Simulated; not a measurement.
# Ni2NdSi2, PBE: a self-consistent calculation at fixed positions

Program: an electronic-structure code (development build), plane waves with its own PAW datasets. The cell matches entry 1537828 of the Crystallography Open Database, at 0.966 times its volume per atom.

## Input

Lengths are in Å, energies in eV and positions fractional. Keys for the starting density, mixing and convergence are left out.

```yaml
crystal:
  lattice:
    - [-1.98785193, 1.98785193, 4.74376002]
    - [1.98785193, -1.98785193, 4.74376002]
    - [1.98785193, 1.98785193, -4.74376002]
  atoms:
    - { symbol: Ni, position: [0.75, 0.25, 0.5], spin: 2.0 }
    - { symbol: Ni, position: [0.25, 0.75, 0.5], spin: 2.0 }
    - { symbol: Nd, position: [0.0, 0.0, 0.0], spin: 3.0 }
    - { symbol: Si, position: [0.371, 0.371, 0.0] }
    - { symbol: Si, position: [0.629, 0.629, 0.0] }
kpoints:
  mp_grid: { grid: [5, 5, 6], shift: [0.5, 0.5, 0.0] }
magnetization:
  spin_polarized: true
scf:
  occupations: { method: fermi_dirac, width: 0.0207 }
hamiltonian:
  pseudopotentials: { kind: paw }
  xc: pbe
basis:
  ecutwfc: 420
```

## Result

- Free energy: -20285.8030 eV per cell, -4057.1606 eV per atom (its zero depends on the PAW datasets)
- Energy extrapolated to zero smearing: -20285.7998 eV per cell
- Valence electrons: 58
- k-points at the start of the run: 48
- Spin: collinear
- Total spin moment of the cell: about 3.3 μB

Electrons near each atom are the smooth valence density's integral over a sphere (radii in Å: Ni 1.38, Nd 1.40, Si 1.40). The spheres may overlap, only waves up to 11 Å⁻¹ are summed, and the values aren't ionic charges. The spin moments are the program's own, from other spheres that don't overlap.

| Atom | Electrons | Spin moment, μB |
|---|---|---|
| Ni 1 | 18.04 | 0.03 |
| Ni 2 | 18.04 | 0.03 |
| Nd 3 | 11.64 | 3.10 |
| Si 4 | 3.79 | 0.00 |
| Si 5 | 3.79 | 0.00 |

Long-wave Fourier components of the smooth valence density, as its integral over the cell times exp(-iG·r), in electrons:

| h k l | d, Å | Re | Im |
|---|---|---|---|
| 1 1 -1 | 4.744 | -22.1 | 0.00 |
| 0 1 0 | 3.667 | 5.80 | 0.00 |
| 0 1 -1 | 3.667 | 5.80 | 0.00 |
| 1 0 0 | 3.667 | 5.80 | 0.00 |
| 1 0 -1 | 3.667 | 5.80 | 0.00 |
| 0 0 1 | 2.811 | -18.7 | 0.00 |
| 1 -1 0 | 2.811 | -18.7 | 0.00 |
| 1 2 -2 | 2.475 | 5.71 | 0.00 |
| 1 2 -1 | 2.475 | 5.71 | 0.00 |
| 2 1 -2 | 2.475 | 5.71 | 0.00 |
| 2 1 -1 | 2.475 | 5.71 | 0.00 |
| 0 2 -1 | 2.418 | 28.7 | 0.00 |
| 1 1 0 | 2.418 | 28.7 | 0.00 |
| 1 1 -2 | 2.418 | 28.7 | 0.00 |

This state isn't known to be the ground state. An open f shell has many self-consistent states, and a run often ends in a higher one.
